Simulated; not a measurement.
# GeO4Li, PBE: a self-consistent calculation at fixed positions

Program: an electronic-structure code (development build), plane waves with its own PAW datasets. The cell is a crystal's, with a point defect. It was generated, and needn't be a real material.

## Input

Lengths are in Å, energies in eV and positions fractional. Keys for the starting density, mixing and convergence are left out.

```yaml
crystal:
  lattice:
    - [-3.14374, 3.172006, 0.011536]
    - [-0.01267, 3.171802, 3.484251]
    - [3.179665, 3.207965, -0.045155]
  atoms:
    - { symbol: Ge, position: [0.743333, 0.522043, 0.735886] }
    - { symbol: O, position: [0.638322, 0.288834, 0.10621] }
    - { symbol: O, position: [0.098317, 0.276996, 0.641047] }
    - { symbol: O, position: [0.857929, 0.794632, 0.846562] }
    - { symbol: O, position: [0.358118, 0.789807, 0.337809] }
    - { symbol: Li, position: [0.012596, 0.977168, 0.984789] }
kpoints:
  mp_grid: { grid: [5, 5, 5], shift: [0.5, 0.0, 0.0] }
magnetization:
  spin_polarized: false
scf:
  occupations: { method: fermi_dirac }
  lower_state_search: "off"
hamiltonian:
  pseudopotentials: { kind: paw }
  xc: pbe
basis:
  ecutwfc: 420
```

## Result

- Free energy: -6760.0534 eV per cell, -1126.6756 eV per atom (its zero depends on the PAW datasets)
- Energy extrapolated to zero smearing: -6759.8938 eV per cell
- Valence electrons: 41
- k-points at the start of the run: 63
- Spin: not polarised

Electrons near each atom are the smooth valence density's integral over a sphere (radii in Å: Ge 1.40, O 0.95, Li 1.40). The spheres may overlap, only waves up to 11 Å⁻¹ are summed, and the values aren't ionic charges.

| Atom | Electrons |
|---|---|
| Ge 1 | 14.95 |
| O 2 | 5.52 |
| O 3 | 5.65 |
| O 4 | 5.48 |
| O 5 | 5.41 |
| Li 6 | 6.04 |

Long-wave Fourier components of the smooth valence density, as its integral over the cell times exp(-iG·r), in electrons:

| h k l | d, Å | Re | Im |
|---|---|---|---|
| 0 0 1 | 3.830 | 2.19 | 11.4 |
| 1 1 0 | 3.774 | 2.13 | -11.6 |
| 0 1 1 | 3.761 | 2.28 | -10.3 |
| 1 0 0 | 3.756 | 2.58 | 11.2 |
| 0 1 0 | 3.501 | -7.57 | 1.42 |
| 1 1 1 | 3.190 | 11.7 | -1.62 |
| 1 0 -1 | 3.161 | 11.8 | -2.01 |
| 1 0 1 | 2.370 | -9.18 | 13.2 |
| 1 1 -1 | 2.367 | -2.71 | 15.0 |
| 1 2 1 | 2.346 | -10.7 | -12.0 |
| 1 -1 -1 | 2.326 | -3.73 | -15.0 |
| 0 1 2 | 2.258 | -3.81 | 1.14 |
| 2 1 0 | 2.233 | -3.60 | 0.67 |
| 0 1 -1 | 2.090 | 2.45 | 7.08 |

This state isn't known to be the ground state.
